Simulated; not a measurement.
# N8, a composed functional: a self-consistent calculation at fixed positions

Program: an electronic-structure code (development build), plane waves with its own PAW datasets. The cell is strained, with displaced atoms. It was generated, and needn't be a real material.

## Input

Lengths are in Å, energies in eV and positions fractional. Keys for the starting density, mixing and convergence are left out.

```yaml
crystal:
  lattice:
    - [5.6776826, -0.00505524, -0.00218142]
    - [-0.00505524, 5.71221709, -0.01676907]
    - [-0.00218142, -0.01676907, 5.66078812]
  atoms:
    - { symbol: "N", position: [0.0710163, 0.03836534, 0.04904526] }
    - { symbol: "N", position: [0.43471301, 0.93936521, 0.55834835] }
    - { symbol: "N", position: [0.542044, 0.44863575, 0.9354297] }
    - { symbol: "N", position: [0.94130682, 0.54085191, 0.44797289] }
    - { symbol: "N", position: [0.94175938, 0.95150303, 0.9462503] }
    - { symbol: "N", position: [0.54668158, 0.04749003, 0.45006691] }
    - { symbol: "N", position: [0.44316399, 0.54031158, 0.06400723] }
    - { symbol: "N", position: [0.05823397, 0.44332264, 0.55397667] }
kpoints:
  mp_grid: { grid: [2, 2, 2], shift: [0, 0, 0] }
magnetization:
  spin_polarized: false
scf:
  occupations: { method: fermi_dirac, width: 0.0189 }
hamiltonian:
  pseudopotentials: { kind: paw }
  xc:
    exchange: pbe
    correlation: pbe
    exx: { coeff: 0.169, omega: 0.178 }
basis:
  ecutwfc: 420
```

## Result

The hybrid ran on the mesh above. Its free energy and density were then corrected to a 3×3×3 mesh, by adding the change that a PBE run showed between the two meshes.

- Free energy: -3070.8754 eV per cell, -383.8594 eV per atom (its zero depends on the PAW datasets)
- Valence electrons: 40
- k-points at the start of the run: 8
- Spin: not polarised

Electrons near each atom are the smooth valence density's integral over a sphere (radii in Å: N 1.02). The spheres may overlap, only waves up to 11 Å⁻¹ are summed, and the values aren't ionic charges.

| Atom | Electrons |
|---|---|
| N 1 | 5.70 |
| N 2 | 5.61 |
| N 3 | 5.70 |
| N 4 | 5.70 |
| N 5 | 5.70 |
| N 6 | 5.61 |
| N 7 | 5.70 |
| N 8 | 5.70 |

Long-wave Fourier components of the smooth valence density, as its integral over the cell times exp(-iG·r), in electrons:

| h k l | d, Å | Re | Im |
|---|---|---|---|
| 0 1 0 | 5.712 | -0.06 | -0.10 |
| 1 0 0 | 5.678 | -0.36 | -1.18 |
| 0 0 1 | 5.661 | -0.19 | 0.41 |
| 0 1 -1 | 4.033 | 0.26 | -0.18 |
| 1 -1 0 | 4.030 | 0.30 | -0.33 |
| 1 1 0 | 4.023 | 0.09 | -0.40 |
| 1 0 -1 | 4.010 | 0.07 | -0.25 |
| 0 1 1 | 4.009 | 0.48 | 0.31 |
| 1 0 1 | 4.007 | -0.13 | -0.24 |
| 1 -1 1 | 3.289 | 23.2 | -0.52 |
| 1 1 -1 | 3.287 | 22.9 | 1.16 |
| 1 -1 -1 | 3.278 | 23.4 | -0.55 |
| 1 1 1 | 3.272 | 22.8 | 1.32 |
| 0 2 0 | 2.856 | 20.3 | 1.59 |

This state isn't known to be the ground state.
